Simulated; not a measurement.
# Rh3Hf, PBE: a self-consistent calculation at fixed positions

Program: an electronic-structure code (development build), plane waves with its own PAW datasets. The cell is strained, with displaced atoms. It was generated, and needn't be a real material.

## Input

Lengths are in Å, energies in eV and positions fractional. Keys for the starting density, mixing and convergence are left out.

```yaml
crystal:
  lattice:
    - [3.854492, -0.039325, -0.028355]
    - [-0.039325, 3.941662, 0.037988]
    - [-0.028355, 0.037988, 3.870939]
  atoms:
    - { symbol: Rh, position: [0.968422, 0.494658, 0.520077] }
    - { symbol: Rh, position: [0.504356, 0.952503, 0.531162] }
    - { symbol: Rh, position: [0.569546, 0.465326, 0.999045] }
    - { symbol: Hf, position: [0.984923, 0.99337, 0.989235] }
kpoints:
  mp_grid: { grid: [5, 5, 5], shift: [0.0, 0.5, 0.5] }
magnetization:
  spin_polarized: false
scf:
  occupations: { method: fermi_dirac, width: 0.1383 }
  lower_state_search: "off"
hamiltonian:
  pseudopotentials: { kind: paw }
  xc: pbe
basis:
  ecutwfc: 420
```

## Result

- Free energy: -34931.8214 eV per cell, -8732.9554 eV per atom (its zero depends on the PAW datasets)
- Energy extrapolated to zero smearing: -34931.7118 eV per cell
- Valence electrons: 77
- k-points at the start of the run: 63
- Spin: not polarised

Electrons near each atom are the smooth valence density's integral over a sphere (radii in Å: Rh 1.40, Hf 1.40). The spheres may overlap, only waves up to 11 Å⁻¹ are summed, and the values aren't ionic charges.

| Atom | Electrons |
|---|---|
| Rh 1 | 16.63 |
| Rh 2 | 16.57 |
| Rh 3 | 16.68 |
| Hf 4 | 24.43 |

Long-wave Fourier components of the smooth valence density, as its integral over the cell times exp(-iG·r), in electrons:

| h k l | d, Å | Re | Im |
|---|---|---|---|
| 0 1 0 | 3.941 | 7.09 | 1.40 |
| 0 0 1 | 3.870 | 7.60 | 5.55 |
| 1 0 0 | 3.854 | 8.15 | 10.2 |
| 0 1 1 | 2.788 | 6.66 | -2.36 |
| 1 -1 0 | 2.783 | 5.07 | -3.65 |
| 1 0 -1 | 2.751 | 7.81 | 3.23 |
| 0 1 -1 | 2.735 | 7.72 | -5.63 |
| 1 1 0 | 2.728 | 6.67 | -4.80 |
| 1 0 1 | 2.711 | 6.90 | 3.90 |
| 1 -1 -1 | 2.286 | 35.9 | -3.87 |
| 1 -1 1 | 2.234 | 34.2 | -6.66 |
| 1 1 1 | 2.233 | 36.5 | 2.51 |
| 1 1 -1 | 2.227 | 35.3 | 5.40 |
| 0 2 0 | 1.970 | 29.6 | 7.83 |

This state isn't known to be the ground state.
